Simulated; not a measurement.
# Nb4Ni4Ge4, a composed functional: a self-consistent calculation at fixed positions

Program: an electronic-structure code (development build), plane waves with its own PAW datasets. The cell is a known structure type with other elements put in, at an estimated volume. It was generated, and needn't be a real material.

## Input

Lengths are in Å, energies in eV and positions fractional. Keys for the starting density, mixing and convergence are left out.

```yaml
crystal:
  lattice:
    - [6.391535, 0.0, 0.0]
    - [0.0, 3.853953, 0.0]
    - [0.0, 0.0, 7.338462]
  atoms:
    - { symbol: Nb, position: [0.9746, 0.25, 0.6787] }
    - { symbol: Nb, position: [0.5254, 0.75, 0.1787] }
    - { symbol: Nb, position: [0.4746, 0.25, 0.8213] }
    - { symbol: Nb, position: [0.0254, 0.75, 0.3213] }
    - { symbol: Ni, position: [0.355, 0.25, 0.4382] }
    - { symbol: Ni, position: [0.145, 0.75, 0.9382] }
    - { symbol: Ni, position: [0.855, 0.25, 0.0618] }
    - { symbol: Ni, position: [0.645, 0.75, 0.5618] }
    - { symbol: Ge, position: [0.7389, 0.25, 0.3753] }
    - { symbol: Ge, position: [0.7611, 0.75, 0.8753] }
    - { symbol: Ge, position: [0.2389, 0.25, 0.1247] }
    - { symbol: Ge, position: [0.2611, 0.75, 0.6247] }
kpoints:
  mp_grid: { grid: [3, 5, 3], shift: [0.0, 0.0, 0.0] }
magnetization:
  spin_polarized: false
scf:
  occupations: { method: fermi_dirac }
  lower_state_search: "off"
hamiltonian:
  pseudopotentials: { kind: paw }
  xc: { exchange: b88, correlation: pbe }
basis:
  ecutwfc: 420
```

## Result

- Free energy: -58886.4782 eV per cell, -4907.2065 eV per atom (its zero depends on the PAW datasets)
- Energy extrapolated to zero smearing: -58886.3303 eV per cell
- Valence electrons: 180
- k-points at the start of the run: 12
- Spin: not polarised

Electrons near each atom are the smooth valence density's integral over a sphere (radii in Å: Nb 1.40, Ni 1.38, Ge 1.40). The spheres may overlap, only waves up to 11 Å⁻¹ are summed, and the values aren't ionic charges.

| Atom | Electrons |
|---|---|
| Nb 1 | 11.26 |
| Nb 2 | 11.26 |
| Nb 3 | 11.26 |
| Nb 4 | 11.26 |
| Ni 5 | 17.82 |
| Ni 6 | 17.82 |
| Ni 7 | 17.82 |
| Ni 8 | 17.82 |
| Ge 9 | 13.42 |
| Ge 10 | 13.42 |
| Ge 11 | 13.42 |
| Ge 12 | 13.42 |

Long-wave Fourier components of the smooth valence density, as the integral over the cell of the density times exp(-iG·r), in electrons:

| h k l | d, Å | Re | Im |
|---|---|---|---|
| 1 0 1 | 4.820 | 21.8 | 0.00 |
| 1 0 -1 | 4.820 | 21.8 | 0.00 |
| 0 0 2 | 3.669 | 22.0 | 0.00 |
| 0 1 1 | 3.412 | -23.4 | 0.00 |
| 0 1 -1 | 3.412 | 23.4 | 0.00 |
| 2 0 0 | 3.196 | -26.4 | 0.00 |
| 1 0 2 | 3.182 | -5.31 | 0.00 |
| 1 0 -2 | 3.182 | 5.31 | 0.00 |
| 1 1 1 | 3.010 | 10.6 | 0.00 |
| 1 1 -1 | 3.010 | 10.6 | 0.00 |
| 1 -1 1 | 3.010 | -10.6 | 0.00 |
| 1 -1 -1 | 3.010 | -10.6 | 0.00 |
| 2 0 1 | 2.930 | 8.64 | 0.00 |
| 2 0 -1 | 2.930 | -8.64 | 0.00 |

This state isn't known to be the ground state. Spin polarisation was switched off, and a magnetic state may lie much lower.
